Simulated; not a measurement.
# Au6In2, a composed functional: a self-consistent calculation at fixed positions

Program: an electronic-structure code (development build), plane waves with its own PAW datasets. The cell is a crystal's, with a point defect. It was generated, and needn't be a real material.

## Input

Lengths are in Å, energies in eV and positions fractional. Keys for the starting density, mixing and convergence are left out.

```yaml
crystal:
  lattice:
    - [5.908586, -0.071576, 0.07064]
    - [-0.057929, 4.935575, -0.004661]
    - [0.062256, -0.005076, 5.137852]
  atoms:
    - { symbol: Au, position: [0.000297, 0.483754, 0.655392] }
    - { symbol: Au, position: [0.494581, 0.004919, 0.341454] }
    - { symbol: Au, position: [0.996992, 0.995753, 0.326737] }
    - { symbol: In, position: [0.503412, 0.507062, 0.664259] }
    - { symbol: Au, position: [0.250422, 0.011123, 0.840555] }
    - { symbol: Au, position: [0.753499, 0.007172, 0.850532] }
    - { symbol: In, position: [0.747953, 0.491322, 0.170845] }
    - { symbol: Au, position: [0.241254, 0.495446, 0.168123] }
kpoints:
  mp_grid: { grid: [3, 4, 4], shift: [0.0, 0.5, 0.0] }
magnetization:
  spin_polarized: false
scf:
  occupations: { method: fermi_dirac }
  lower_state_search: "off"
hamiltonian:
  pseudopotentials: { kind: paw }
  xc: { exchange: b88, correlation: lda }
basis:
  ecutwfc: 420
```

## Result

- Free energy: -91045.9516 eV per cell, -11380.7440 eV per atom (its zero depends on the PAW datasets)
- Energy extrapolated to zero smearing: -91045.9132 eV per cell
- Valence electrons: 140
- k-points at the start of the run: 24
- Spin: not polarised

Electrons near each atom are the smooth valence density's integral over a sphere (radii in Å: Au 1.40, In 1.40). The spheres may overlap, only waves up to 11 Å⁻¹ are summed, and the values aren't ionic charges.

| Atom | Electrons |
|---|---|
| Au 1 | 17.88 |
| Au 2 | 17.87 |
| Au 3 | 17.85 |
| In 4 | 11.52 |
| Au 5 | 17.83 |
| Au 6 | 17.87 |
| In 7 | 11.54 |
| Au 8 | 17.88 |

Long-wave Fourier components of the smooth valence density, as its integral over the cell times exp(-iG·r), in electrons:

| h k l | d, Å | Re | Im |
|---|---|---|---|
| 1 0 0 | 5.906 | 6.72 | -5.65 |
| 0 0 1 | 5.137 | 0.48 | -2.09 |
| 0 1 0 | 4.934 | 10.9 | -4.02 |
| 1 0 1 | 3.923 | -5.69 | 1.03 |
| 1 -1 0 | 3.832 | -4.98 | 5.62 |
| 1 0 -1 | 3.830 | 2.42 | -4.63 |
| 1 1 0 | 3.743 | -5.49 | 3.49 |
| 0 1 -1 | 3.561 | 1.50 | -0.39 |
| 0 1 1 | 3.556 | 4.10 | -0.90 |
| 1 -1 1 | 3.096 | 5.86 | -0.31 |
| 1 -1 -1 | 3.047 | 1.45 | 5.38 |
| 1 1 1 | 3.046 | 9.39 | 0.02 |
| 1 1 -1 | 3.005 | -2.46 | 6.95 |
| 2 0 0 | 2.953 | 0.04 | -0.02 |

This state isn't known to be the ground state.
